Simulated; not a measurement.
# F6TiAg, r2SCAN: a self-consistent calculation at fixed positions

Program: an electronic-structure code (development build), plane waves with its own PAW datasets. The cell matches entry 1509334 of the Crystallography Open Database, at 0.972 times its volume per atom.

## Input

Lengths are in Å, energies in eV and positions fractional. Keys for the starting density, mixing and convergence are left out.

```yaml
crystal:
  lattice:
    - [5.11049693, 0.0, 0.0]
    - [-2.4366374, 4.4933351, 0.0]
    - [-0.12457331, -2.96827764, 4.77121342]
  atoms:
    - { symbol: F, position: [0.5802, 0.4397, 0.7236] }
    - { symbol: F, position: [0.4198, 0.5603, 0.2764] }
    - { symbol: Ti, position: [0.5, 0.0, 0.5] }
    - { symbol: F, position: [0.2685, 0.8775, 0.7277] }
    - { symbol: F, position: [0.7315, 0.1225, 0.2723] }
    - { symbol: F, position: [0.8632, 0.1258, 0.7329] }
    - { symbol: F, position: [0.1368, 0.8742, 0.2671] }
    - { symbol: Ag, position: [0.0, 0.0, 0.0] }
kpoints:
  mp_grid: { grid: [4, 5, 4], shift: [0.0, 0.5, 0.5] }
magnetization:
  spin_polarized: true
scf:
  occupations: { method: methfessel_paxton, width: 0.1245 }
hamiltonian:
  pseudopotentials: { kind: paw }
  xc: r2scan
basis:
  ecutwfc: 500
```

## Result

- Free energy: -14971.4753 eV per cell, -1871.4344 eV per atom (its zero depends on the PAW datasets)
- Energy extrapolated to zero smearing: -14971.4761 eV per cell
- Valence electrons: 73
- k-points at the start of the run: 40
- Spin: collinear
- Total spin moment of the cell: about 1.0 μB

Electrons near each atom are the smooth valence density's integral over a sphere (radii in Å: F 0.96, Ti 1.40, Ag 1.40). The spheres may overlap, only waves up to 11 Å⁻¹ are summed, and the values aren't ionic charges. The spin moments are the program's own, from other spheres that don't overlap.

| Atom | Electrons | Spin moment, μB |
|---|---|---|
| F 1 | 6.76 | 0.01 |
| F 2 | 6.76 | 0.01 |
| Ti 3 | 12.46 | 0.01 |
| F 4 | 6.75 | 0.06 |
| F 5 | 6.75 | 0.06 |
| F 6 | 6.75 | 0.09 |
| F 7 | 6.75 | 0.09 |
| Ag 8 | 17.84 | 0.63 |

Long-wave Fourier components of the smooth valence density, as the integral over the cell of the density times exp(-iG·r), in electrons:

| h k l | d, Å | Re | Im |
|---|---|---|---|
| 0 0 1 | 4.771 | 1.19 | 0.00 |
| 0 1 -1 | 4.280 | 1.26 | 0.00 |
| 1 0 0 | 4.279 | 2.02 | 0.00 |
| 1 -1 0 | 4.212 | 3.61 | 0.00 |
| 0 1 0 | 3.815 | 28.4 | 0.00 |
| 1 0 -1 | 3.815 | 26.5 | 0.00 |
| 1 -1 1 | 3.725 | 27.2 | 0.00 |
| 0 1 -2 | 2.791 | 14.2 | 0.00 |
| 1 0 1 | 2.791 | 16.9 | 0.00 |
| 1 -1 -1 | 2.789 | 14.4 | 0.00 |
| 1 1 -1 | 2.614 | 5.50 | 0.00 |
| 1 -2 1 | 2.555 | 3.41 | 0.00 |
| 2 -1 0 | 2.554 | 2.13 | 0.00 |
| 0 1 1 | 2.421 | 8.04 | 0.00 |

This state isn't known to be the ground state.
